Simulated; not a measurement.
# MgPd, PBE: a self-consistent calculation at fixed positions

Program: an electronic-structure code (development build), plane waves with its own PAW datasets. The cell is strained, with displaced atoms. It was generated, and needn't be a real material.

## Input

Lengths are in Å, energies in eV and positions fractional. Keys for the starting density, mixing and convergence are left out.

```yaml
crystal:
  lattice:
    - [3.202477, 0.057105, -0.035734]
    - [0.057105, 3.217376, 0.016548]
    - [-0.035734, 0.016548, 3.156034]
  atoms:
    - { symbol: Mg, position: [0.988609, 0.97621, 0.023755] }
    - { symbol: Pd, position: [0.508048, 0.497929, 0.483256] }
kpoints:
  mp_grid: { grid: [6, 6, 6], shift: [0.5, 0.0, 0.0] }
magnetization:
  spin_polarized: false
scf:
  occupations: { method: fermi_dirac }
  lower_state_search: "off"
hamiltonian:
  pseudopotentials: { kind: paw }
  xc: pbe
basis:
  ecutwfc: 420
```

## Result

- Free energy: -8898.0469 eV per cell, -4449.0234 eV per atom (its zero depends on the PAW datasets)
- Energy extrapolated to zero smearing: -8898.0334 eV per cell
- Valence electrons: 28
- k-points at the start of the run: 108
- Spin: not polarised

Electrons near each atom are the smooth valence density's integral over a sphere (radii in Å: Mg 1.40, Pd 1.40). The spheres may overlap, only waves up to 11 Å⁻¹ are summed, and the values aren't ionic charges.

| Atom | Electrons |
|---|---|
| Mg 1 | 9.19 |
| Pd 2 | 17.29 |

Long-wave Fourier components of the smooth valence density, as its integral over the cell times exp(-iG·r), in electrons:

| h k l | d, Å | Re | Im |
|---|---|---|---|
| 0 1 0 | 3.216 | -5.04 | 0.94 |
| 1 0 0 | 3.200 | -4.95 | 1.15 |
| 0 0 1 | 3.155 | -4.87 | -2.38 |
| 1 1 0 | 2.310 | 15.1 | 1.03 |
| 1 0 -1 | 2.273 | 14.7 | -0.01 |
| 0 1 1 | 2.265 | 14.9 | 1.03 |
| 0 1 -1 | 2.240 | 14.4 | 1.01 |
| 1 -1 0 | 2.229 | 14.7 | -1.02 |
| 1 0 1 | 2.222 | 14.6 | -0.01 |
| 1 1 -1 | 1.871 | -1.44 | 2.94 |
| 1 1 1 | 1.856 | -1.08 | -0.05 |
| 1 -1 -1 | 1.841 | -0.94 | 1.47 |
| 1 -1 1 | 1.801 | -0.98 | -1.46 |
| 0 2 0 | 1.608 | 9.64 | 1.57 |

This state isn't known to be the ground state.
